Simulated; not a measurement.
# Ti12O24, PBEsol +U: a self-consistent calculation at fixed positions

Program: an electronic-structure code (development build), plane waves with its own PAW datasets. The cell is a crystal's, with a point defect. It was generated, and needn't be a real material.

## Input

Lengths are in Å, energies in eV and positions fractional. Keys for the starting density, mixing and convergence are left out.

```yaml
crystal:
  lattice:
    - [4.55539797, 4.55539797, 0.0]
    - [-4.55539797, 4.55539797, 0.0]
    - [0.0, 0.0, 8.81469507]
  atoms:
    - { symbol: Ti, position: [0.0, 0.0, 0.0], spin: 1.0 }
    - { symbol: Ti, position: [0.0, 0.0, 0.333333333] }
    - { symbol: Ti, position: [0.0, 0.0, 0.666666667] }
    - { symbol: Ti, position: [0.5, 0.5, 0.0] }
    - { symbol: Ti, position: [0.5, 0.5, 0.333333333] }
    - { symbol: Ti, position: [0.5, 0.5, 0.666666667] }
    - { symbol: Ti, position: [0.5, 0.0, 0.166666667] }
    - { symbol: Ti, position: [0.5, 0.0, 0.5] }
    - { symbol: Ti, position: [0.5, 0.0, 0.833333333] }
    - { symbol: Ti, position: [0.0, 0.5, 0.166666667] }
    - { symbol: Ti, position: [0.0, 0.5, 0.5] }
    - { symbol: Ti, position: [0.0, 0.5, 0.833333333] }
    - { symbol: O, position: [0.319137676, 0.0, 0.0] }
    - { symbol: O, position: [0.304, 0.0, 0.333333333] }
    - { symbol: O, position: [0.304, 0.0, 0.666666667] }
    - { symbol: O, position: [0.804, 0.5, 0.0] }
    - { symbol: O, position: [0.804, 0.5, 0.333333333] }
    - { symbol: O, position: [0.804, 0.5, 0.666666667] }
    - { symbol: O, position: [0.680862324, 0.0, 0.0] }
    - { symbol: O, position: [0.696, 0.0, 0.333333333] }
    - { symbol: O, position: [0.696, 0.0, 0.666666667] }
    - { symbol: O, position: [0.196, 0.5, 0.0] }
    - { symbol: O, position: [0.196, 0.5, 0.333333333] }
    - { symbol: O, position: [0.196, 0.5, 0.666666667] }
    - { symbol: O, position: [0.5, 0.696, 0.166666667] }
    - { symbol: O, position: [0.5, 0.696, 0.5] }
    - { symbol: O, position: [0.5, 0.696, 0.833333333] }
    - { symbol: O, position: [0.0, 0.205867, 0.175056973] }
    - { symbol: O, position: [0.0, 0.196, 0.5] }
    - { symbol: O, position: [0.0, 0.205867, 0.824943027] }
    - { symbol: O, position: [0.5, 0.304, 0.166666667] }
    - { symbol: O, position: [0.5, 0.304, 0.5] }
    - { symbol: O, position: [0.5, 0.304, 0.833333333] }
    - { symbol: O, position: [0.0, 0.794133, 0.175056973] }
    - { symbol: O, position: [0.0, 0.804, 0.5] }
    - { symbol: O, position: [0.0, 0.794133, 0.824943027] }
kpoints:
  mp_grid: { grid: [3, 3, 2], shift: [0.0, 0.0, 0.0] }
magnetization:
  spin_polarized: true
scf:
  occupations: { method: fermi_dirac, width: 0.0139 }
hamiltonian:
  pseudopotentials: { kind: paw }
  xc: pbesol
  hubbard:
    projectors: all-electron-ortho-atomic
    sites: [{ species: Ti, l: d, u_eff: 4.36 }]
basis:
  ecutwfc: 420
total_charge: -1
```

## Result

- Free energy: -43141.9106 eV per cell, -1198.3864 eV per atom (its zero depends on the PAW datasets)
- Energy extrapolated to zero smearing: -43141.9106 eV per cell
- Valence electrons: 289
- k-points at the start of the run: 8
- Spin: collinear

Electrons near each atom are the smooth valence density's integral over a sphere (radii in Å: Ti 1.40, O 0.95). The spheres may overlap, only waves up to 11 Å⁻¹ are summed, and the values aren't ionic charges. The spin moments are the program's own, from other spheres that don't overlap.

| Atom | Electrons | Spin moment, μB |
|---|---|---|
| Ti 1 | 11.46 | 0.68 |
| Ti 2 | 12.09 | 0.01 |
| Ti 3 | 12.09 | 0.01 |
| Ti 4 | 12.04 | 0.00 |
| Ti 5 | 12.04 | 0.00 |
| Ti 6 | 12.04 | 0.00 |
| Ti 7 | 12.26 | 0.00 |
| Ti 8 | 12.04 | 0.00 |
| Ti 9 | 12.26 | 0.00 |
| Ti 10 | 12.25 | 0.01 |
| Ti 11 | 12.04 | 0.00 |
| Ti 12 | 12.25 | 0.01 |
| O 13 | 5.84 | -0.01 |
| O 14 | 5.82 | 0.00 |
| O 15 | 5.82 | 0.00 |
| O 16 | 5.82 | 0.00 |
| O 17 | 5.82 | 0.00 |
| O 18 | 5.82 | 0.00 |
| O 19 | 5.84 | -0.01 |
| O 20 | 5.82 | 0.00 |
| O 21 | 5.82 | 0.00 |
| O 22 | 5.82 | 0.00 |
| O 23 | 5.82 | 0.00 |
| O 24 | 5.82 | 0.00 |
| O 25 | 5.81 | 0.00 |
| O 26 | 5.81 | 0.00 |
| O 27 | 5.81 | 0.00 |
| O 28 | 5.81 | 0.00 |
| O 29 | 5.82 | 0.00 |
| O 30 | 5.81 | 0.00 |
| O 31 | 5.81 | 0.00 |
| O 32 | 5.81 | 0.00 |
| O 33 | 5.81 | 0.00 |
| O 34 | 5.81 | 0.00 |
| O 35 | 5.82 | 0.00 |
| O 36 | 5.81 | 0.00 |

Long-wave Fourier components of the smooth valence density, as its integral over the cell times exp(-iG·r), in electrons:

| h k l | d, Å | Re | Im |
|---|---|---|---|
| 0 0 1 | 8.815 | -1.02 | 0.00 |
| 0 1 0 | 6.442 | -1.28 | 0.00 |
| 1 0 0 | 6.442 | -0.81 | 0.00 |
| 0 1 1 | 5.201 | -0.87 | 0.00 |
| 0 1 -1 | 5.201 | -0.87 | 0.00 |
| 1 0 1 | 5.201 | -1.90 | 0.00 |
| 1 0 -1 | 5.201 | -1.90 | 0.00 |
| 1 1 0 | 4.555 | -2.14 | 0.00 |
| 1 -1 0 | 4.555 | -2.14 | 0.00 |
| 0 0 2 | 4.407 | -1.86 | 0.00 |
| 1 1 1 | 4.047 | -1.72 | 0.00 |
| 1 1 -1 | 4.047 | -1.72 | 0.00 |
| 1 -1 1 | 4.047 | -1.72 | 0.00 |
| 1 -1 -1 | 4.047 | -1.72 | 0.00 |

This state isn't known to be the ground state.
